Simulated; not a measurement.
# Bi4Lu2Au2, revPBE: a self-consistent calculation at fixed positions

Program: an electronic-structure code (development build), plane waves with its own PAW datasets. The cell is a known structure type with other elements put in, at an estimated volume, with no exact symmetry. It was generated, and needn't be a real material.

## Input

Lengths are in Å, energies in eV and positions fractional. Keys for the starting density, mixing and convergence are left out.

```yaml
crystal:
  lattice:
    - [4.4587815, -0.00551046, 0.01280976]
    - [-0.00551046, 4.36263534, -0.01115183]
    - [0.02750531, -0.0239446, 9.5750032]
  atoms:
    - { symbol: Bi, position: [0.220011, 0.215029, 0.793472] }
    - { symbol: Bi, position: [0.789502, 0.752529, 0.160409] }
    - { symbol: Lu, position: [0.748634, 0.733117, 0.767735] }
    - { symbol: Lu, position: [0.21461, 0.283487, 0.236826] }
    - { symbol: Bi, position: [0.726288, 0.258073, 0.495276] }
    - { symbol: Bi, position: [0.223032, 0.690812, 0.510349] }
    - { symbol: Au, position: [0.733785, 0.193909, 0.028889] }
    - { symbol: Au, position: [0.184734, 0.709177, 0.984168] }
kpoints:
  mp_grid: { grid: [4, 4, 2], shift: [0.5, 0.5, 0.5] }
magnetization:
  spin_polarized: false
scf:
  occupations: { method: fermi_dirac }
  lower_state_search: "off"
hamiltonian:
  pseudopotentials: { kind: paw }
  xc: revpbe
basis:
  ecutwfc: 420
```

## Result

- Free energy: -105430.7900 eV per cell, -13178.8487 eV per atom (its zero depends on the PAW datasets)
- Energy extrapolated to zero smearing: -105430.7444 eV per cell
- Valence electrons: 148
- k-points at the start of the run: 16
- Spin: not polarised

Electrons near each atom are the smooth valence density's integral over a sphere (radii in Å: Bi 1.40, Lu 1.40, Au 1.40). The spheres may overlap, only waves up to 11 Å⁻¹ are summed, and the values aren't ionic charges.

| Atom | Electrons |
|---|---|
| Bi 1 | 13.02 |
| Bi 2 | 13.42 |
| Lu 3 | 22.91 |
| Lu 4 | 22.90 |
| Bi 5 | 12.97 |
| Bi 6 | 12.98 |
| Au 7 | 18.22 |
| Au 8 | 18.15 |

Long-wave Fourier components of the smooth valence density, as its integral over the cell times exp(-iG·r), in electrons:

| h k l | d, Å | Re | Im |
|---|---|---|---|
| 0 0 1 | 9.575 | 23.7 | 0.60 |
| 0 0 2 | 4.787 | -3.49 | -6.40 |
| 1 0 0 | 4.459 | 13.8 | 1.59 |
| 0 1 0 | 4.363 | -7.00 | 0.31 |
| 1 0 1 | 4.051 | -9.65 | 0.26 |
| 1 0 -1 | 4.033 | 22.2 | 7.86 |
| 0 1 -1 | 3.978 | 30.7 | 1.99 |
| 0 1 1 | 3.962 | -19.6 | 7.16 |
| 1 0 2 | 3.272 | 8.00 | 3.27 |
| 1 0 -2 | 3.253 | -12.4 | 4.37 |
| 0 1 -2 | 3.233 | 1.20 | 4.31 |
| 0 1 2 | 3.216 | 1.47 | 2.86 |
| 0 0 3 | 3.192 | -19.0 | -8.26 |
| 1 -1 0 | 3.122 | 9.65 | 4.69 |

This state isn't known to be the ground state.
